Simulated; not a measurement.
# ReCl6MgTb2, PBEsol: a self-consistent calculation at fixed positions

Program: an electronic-structure code (development build), plane waves with its own PAW datasets. The cell is a known structure type with other elements put in, at an estimated volume. It was generated, and needn't be a real material.

## Input

Lengths are in Å, energies in eV and positions fractional. Keys for the starting density, mixing and convergence are left out.

```yaml
crystal:
  lattice:
    - [0.0, 6.654427, 0.0]
    - [6.654427, 0.0, 0.0]
    - [3.327214, 3.327214, -4.732206]
  atoms:
    - { symbol: Re, position: [0.0, 0.0, 0.0] }
    - { symbol: Cl, position: [0.2466, 0.2466, 0.0] }
    - { symbol: Cl, position: [0.2466, 0.7534, 0.0] }
    - { symbol: Cl, position: [0.7534, 0.7534, 0.0] }
    - { symbol: Cl, position: [0.7534, 0.2466, 0.0] }
    - { symbol: Mg, position: [0.5, 0.5, 0.0] }
    - { symbol: Cl, position: [0.2471, 0.2471, 0.5058] }
    - { symbol: Cl, position: [0.7529, 0.7529, 0.4942] }
    - { symbol: Tb, position: [0.75, 0.25, 0.5] }
    - { symbol: Tb, position: [0.25, 0.75, 0.5] }
kpoints:
  mp_grid: { grid: [4, 4, 4], shift: [0.0, 0.0, 0.0] }
magnetization:
  spin_polarized: false
scf:
  occupations: { method: fermi_dirac }
  lower_state_search: "off"
hamiltonian:
  pseudopotentials: { kind: paw }
  xc: pbesol
basis:
  ecutwfc: 420
```

## Result

- Free energy: -38687.4903 eV per cell, -3868.7490 eV per atom (its zero depends on the PAW datasets)
- Energy extrapolated to zero smearing: -38686.5721 eV per cell
- Valence electrons: 105
- k-points at the start of the run: 13
- Spin: not polarised

Electrons near each atom are the smooth valence density's integral over a sphere (radii in Å: Re 1.40, Cl 1.28, Mg 1.40, Tb 1.40). The spheres may overlap, only waves up to 11 Å⁻¹ are summed, and the values aren't ionic charges.

| Atom | Electrons |
|---|---|
| Re 1 | 14.22 |
| Cl 2 | 6.38 |
| Cl 3 | 6.38 |
| Cl 4 | 6.38 |
| Cl 5 | 6.38 |
| Mg 6 | 9.35 |
| Cl 7 | 6.36 |
| Cl 8 | 6.36 |
| Tb 9 | 16.81 |
| Tb 10 | 16.81 |

Long-wave Fourier components of the smooth valence density, as its integral over the cell times exp(-iG·r), in electrons:

| h k l | d, Å | Re | Im |
|---|---|---|---|
| 0 1 0 | 5.444 | 4.41 | 0.00 |
| 0 1 1 | 5.444 | 4.41 | 0.00 |
| 1 0 0 | 5.444 | 4.41 | 0.00 |
| 1 0 1 | 5.444 | 4.41 | 0.00 |
| 0 0 1 | 4.732 | 0.49 | 0.00 |
| 1 1 1 | 4.705 | 0.48 | 0.00 |
| 1 -1 0 | 4.705 | 0.48 | 0.00 |
| 1 1 0 | 3.337 | 33.9 | 0.00 |
| 1 -1 1 | 3.337 | 33.9 | 0.00 |
| 1 -1 -1 | 3.337 | 33.9 | 0.00 |
| 1 1 2 | 3.337 | 33.9 | 0.00 |
| 0 2 1 | 3.327 | 33.8 | 0.00 |
| 2 0 1 | 3.327 | 33.8 | 0.00 |
| 0 1 2 | 2.851 | 0.97 | 0.00 |

This state isn't known to be the ground state.
